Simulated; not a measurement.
# Ge2YbRh2, a composed functional: a self-consistent calculation at fixed positions

Program: an electronic-structure code (development build), plane waves with its own PAW datasets. The cell is disordered. It was generated, and needn't be a real material.

## Input

Lengths are in Å, energies in eV and positions fractional. Keys for the starting density, mixing and convergence are left out.

```yaml
crystal:
  lattice:
    - [3.948888, -0.056103, 0.751159]
    - [-0.159157, 4.926222, 0.821312]
    - [-0.080488, 0.939039, 4.763594]
  atoms:
    - { symbol: Ge, position: [0.157735, 0.412283, 0.467972] }
    - { symbol: Ge, position: [0.696557, 0.664563, 0.295514] }
    - { symbol: Yb, position: [0.645414, 0.938644, 0.703185] }
    - { symbol: Rh, position: [0.803461, 0.350804, 0.964878] }
    - { symbol: Rh, position: [0.240342, 0.028097, 0.244304] }
kpoints:
  mp_grid: { grid: [5, 4, 4], shift: [0.5, 0.0, 0.0] }
magnetization:
  spin_polarized: false
scf:
  occupations: { method: fermi_dirac }
  lower_state_search: "off"
hamiltonian:
  pseudopotentials: { kind: paw }
  xc: { exchange: rpw86, correlation: lda }
basis:
  ecutwfc: 420
```

## Result

- Free energy: -35664.1869 eV per cell, -7132.8374 eV per atom (its zero depends on the PAW datasets)
- Energy extrapolated to zero smearing: -35664.0945 eV per cell
- Valence electrons: 86
- k-points at the start of the run: 42
- Spin: not polarised

Electrons near each atom are the smooth valence density's integral over a sphere (radii in Å: Ge 1.40, Yb 1.40, Rh 1.40). The spheres may overlap, only waves up to 11 Å⁻¹ are summed, and the values aren't ionic charges.

| Atom | Electrons |
|---|---|
| Ge 1 | 13.27 |
| Ge 2 | 13.35 |
| Yb 3 | 22.25 |
| Rh 4 | 16.39 |
| Rh 5 | 16.44 |

Long-wave Fourier components of the smooth valence density, as its integral over the cell times exp(-iG·r), in electrons:

| h k l | d, Å | Re | Im |
|---|---|---|---|
| 0 1 0 | 4.662 | 8.02 | -2.23 |
| 0 0 1 | 4.469 | -6.50 | -5.24 |
| 0 1 1 | 4.031 | -0.07 | 0.18 |
| 1 0 0 | 3.953 | -4.05 | 15.5 |
| 1 0 1 | 3.269 | -17.2 | 4.12 |
| 1 -1 0 | 3.139 | -3.06 | 10.1 |
| 1 1 1 | 2.968 | -2.65 | -16.6 |
| 1 1 0 | 2.905 | -24.1 | -14.2 |
| 0 1 -1 | 2.767 | -1.77 | -15.9 |
| 1 0 -1 | 2.726 | 18.8 | 17.4 |
| 1 -1 -1 | 2.696 | 12.9 | 0.97 |
| 0 2 1 | 2.461 | -28.1 | 3.96 |
| 1 -1 1 | 2.457 | -30.4 | -30.4 |
| 0 1 2 | 2.376 | -23.0 | -34.1 |

This state isn't known to be the ground state.
